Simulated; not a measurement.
# S8Mg8, PBE: a self-consistent calculation at fixed positions

Program: an electronic-structure code (development build), plane waves with its own PAW datasets. The cell is strained, with displaced atoms. It was generated, and needn't be a real material.

## Input

Lengths are in Å, energies in eV and positions fractional. Keys for the starting density, mixing and convergence are left out.

```yaml
crystal:
  lattice:
    - [0.022977, 5.192289, 5.163023]
    - [7.813966, 0.01847, 2.597506]
    - [5.19436, 0.010114, -5.15016]
  atoms:
    - { symbol: S, position: [0.460194, 0.267237, 0.114633] }
    - { symbol: S, position: [0.96948, 0.237767, 0.097473] }
    - { symbol: S, position: [0.519676, 0.233213, 0.67054] }
    - { symbol: S, position: [0.514231, 0.726451, 0.455469] }
    - { symbol: S, position: [0.948222, 0.294154, 0.586102] }
    - { symbol: S, position: [0.975648, 0.768993, 0.327892] }
    - { symbol: S, position: [0.543377, 0.716443, 0.960185] }
    - { symbol: S, position: [0.009758, 0.740025, 0.870033] }
    - { symbol: Mg, position: [0.016004, 0.0122, 0.979449] }
    - { symbol: Mg, position: [0.503113, 0.980301, 0.996366] }
    - { symbol: Mg, position: [0.980178, 0.99198, 0.472331] }
    - { symbol: Mg, position: [0.990421, 0.5035, 0.28269] }
    - { symbol: Mg, position: [0.476897, 0.997034, 0.496278] }
    - { symbol: Mg, position: [0.509638, 0.495166, 0.243768] }
    - { symbol: Mg, position: [0.018922, 0.516895, 0.713025] }
    - { symbol: Mg, position: [0.506771, 0.495651, 0.786153] }
kpoints:
  mp_grid: { grid: [4, 3, 4], shift: [0.5, 0.5, 0.0] }
magnetization:
  spin_polarized: false
scf:
  occupations: { method: fermi_dirac }
  lower_state_search: "off"
hamiltonian:
  pseudopotentials: { kind: paw }
  xc: pbe
basis:
  ecutwfc: 420
```

## Result

- Free energy: -22626.5536 eV per cell, -1414.1596 eV per atom (its zero depends on the PAW datasets)
- Energy extrapolated to zero smearing: -22626.5536 eV per cell
- Valence electrons: 128
- k-points at the start of the run: 24
- Spin: not polarised

Electrons near each atom are the smooth valence density's integral over a sphere (radii in Å: S 1.32, Mg 1.40). The spheres may overlap, only waves up to 11 Å⁻¹ are summed, and the values aren't ionic charges.

| Atom | Electrons |
|---|---|
| S 1 | 5.52 |
| S 2 | 5.48 |
| S 3 | 5.43 |
| S 4 | 5.48 |
| S 5 | 5.58 |
| S 6 | 5.57 |
| S 7 | 5.62 |
| S 8 | 5.42 |
| Mg 9 | 9.09 |
| Mg 10 | 9.12 |
| Mg 11 | 8.93 |
| Mg 12 | 9.25 |
| Mg 13 | 8.98 |
| Mg 14 | 9.33 |
| Mg 15 | 9.21 |
| Mg 16 | 9.15 |

Long-wave Fourier components of the smooth valence density, as its integral over the cell times exp(-iG·r), in electrons:

| h k l | d, Å | Re | Im |
|---|---|---|---|
| 0 1 1 | 6.271 | 2.53 | -1.82 |
| 1 0 -1 | 6.224 | -7.23 | 0.61 |
| 1 1 0 | 6.007 | 0.88 | -0.96 |
| 0 1 0 | 5.986 | -2.60 | 1.67 |
| 1 0 0 | 5.191 | -0.10 | 3.47 |
| 1 -1 -1 | 4.755 | 8.87 | 4.23 |
| 0 0 1 | 4.750 | 0.68 | -0.77 |
| 0 2 1 | 4.005 | -0.91 | -2.68 |
| 1 1 -1 | 3.977 | 7.79 | -0.10 |
| 1 2 0 | 3.673 | -0.30 | -4.46 |
| 1 -1 -2 | 3.657 | -3.17 | 4.02 |
| 1 2 1 | 3.525 | -2.30 | -4.79 |
| 1 1 1 | 3.517 | 2.96 | -1.08 |
| 2 0 -1 | 3.502 | -5.40 | -6.09 |

This state isn't known to be the ground state.
